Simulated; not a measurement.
# Be8O8, PBEsol: a self-consistent calculation at fixed positions

Program: an electronic-structure code (development build), plane waves with its own PAW datasets. The cell is a slab in vacuum. It was generated, and needn't be a real material.

## Input

Lengths are in Å, energies in eV and positions fractional. Keys for the starting density, mixing and convergence are left out.

```yaml
crystal:
  lattice:
    - [2.741983, 0.0, 0.0]
    - [1.474055, -4.996717, 0.0]
    - [0.0, 0.0, 17.639434]
  atoms:
    - { symbol: Be, position: [0.628108, 0.161372, 0.096175] }
    - { symbol: Be, position: [0.053658, 0.407241, 0.198744] }
    - { symbol: Be, position: [0.410646, 0.60785, 0.323898] }
    - { symbol: Be, position: [0.885927, 0.817694, 0.442933] }
    - { symbol: Be, position: [0.850259, 0.635299, 0.071943] }
    - { symbol: Be, position: [0.263823, 0.874756, 0.193096] }
    - { symbol: Be, position: [0.706701, 0.0822, 0.304262] }
    - { symbol: Be, position: [0.081113, 0.2745, 0.419254] }
    - { symbol: O, position: [0.411558, 0.490792, 0.045322] }
    - { symbol: O, position: [0.854222, 0.708817, 0.164563] }
    - { symbol: O, position: [0.264502, 0.904368, 0.278306] }
    - { symbol: O, position: [0.677368, 0.111543, 0.398985] }
    - { symbol: O, position: [0.720464, 0.943171, 0.024052] }
    - { symbol: O, position: [0.147425, 0.165403, 0.146526] }
    - { symbol: O, position: [0.55549, 0.358623, 0.257795] }
    - { symbol: O, position: [0.900943, 0.601838, 0.381505] }
kpoints:
  mp_grid: { grid: [7, 4, 1], shift: [0.5, 0.5, 0.0] }
magnetization:
  spin_polarized: false
scf:
  occupations: { method: fermi_dirac }
  lower_state_search: "off"
hamiltonian:
  pseudopotentials: { kind: paw }
  xc: pbesol
basis:
  ecutwfc: 420
```

## Result

- Free energy: -5222.9074 eV per cell, -326.4317 eV per atom (its zero depends on the PAW datasets)
- Energy extrapolated to zero smearing: -5222.8389 eV per cell
- Valence electrons: 64
- k-points at the start of the run: 14
- Spin: not polarised

Electrons near each atom are the smooth valence density's integral over a sphere (radii in Å: Be 1.31, O 0.95). The spheres may overlap, only waves up to 11 Å⁻¹ are summed, and the values aren't ionic charges.

| Atom | Electrons |
|---|---|
| Be 1 | 3.90 |
| Be 2 | 4.50 |
| Be 3 | 3.78 |
| Be 4 | 3.07 |
| Be 5 | 4.18 |
| Be 6 | 4.71 |
| Be 7 | 4.25 |
| Be 8 | 3.27 |
| O 9 | 5.67 |
| O 10 | 5.89 |
| O 11 | 5.93 |
| O 12 | 5.89 |
| O 13 | 5.42 |
| O 14 | 5.96 |
| O 15 | 5.86 |
| O 16 | 5.86 |

Long-wave Fourier components of the smooth valence density, as its integral over the cell times exp(-iG·r), in electrons:

| h k l | d, Å | Re | Im |
|---|---|---|---|
| 0 0 1 | 17.639 | 7.52 | -42.3 |
| 0 0 2 | 8.820 | -4.04 | -1.76 |
| 0 0 3 | 5.880 | 6.32 | -10.9 |
| 0 1 0 | 4.997 | 1.94 | 1.05 |
| 0 1 1 | 4.808 | -0.65 | 0.50 |
| 0 1 -1 | 4.808 | -0.36 | 2.09 |
| 0 0 4 | 4.410 | -2.16 | -0.99 |
| 0 1 2 | 4.348 | 0.07 | 2.15 |
| 0 1 -2 | 4.348 | 0.23 | 0.18 |
| 0 1 3 | 3.808 | -0.40 | 3.05 |
| 0 1 -3 | 3.808 | 0.06 | 1.07 |
| 0 0 5 | 3.528 | 9.53 | -4.68 |
| 0 1 4 | 3.306 | 2.38 | 2.62 |
| 0 1 -4 | 3.306 | -0.15 | -0.89 |

This state isn't known to be the ground state.
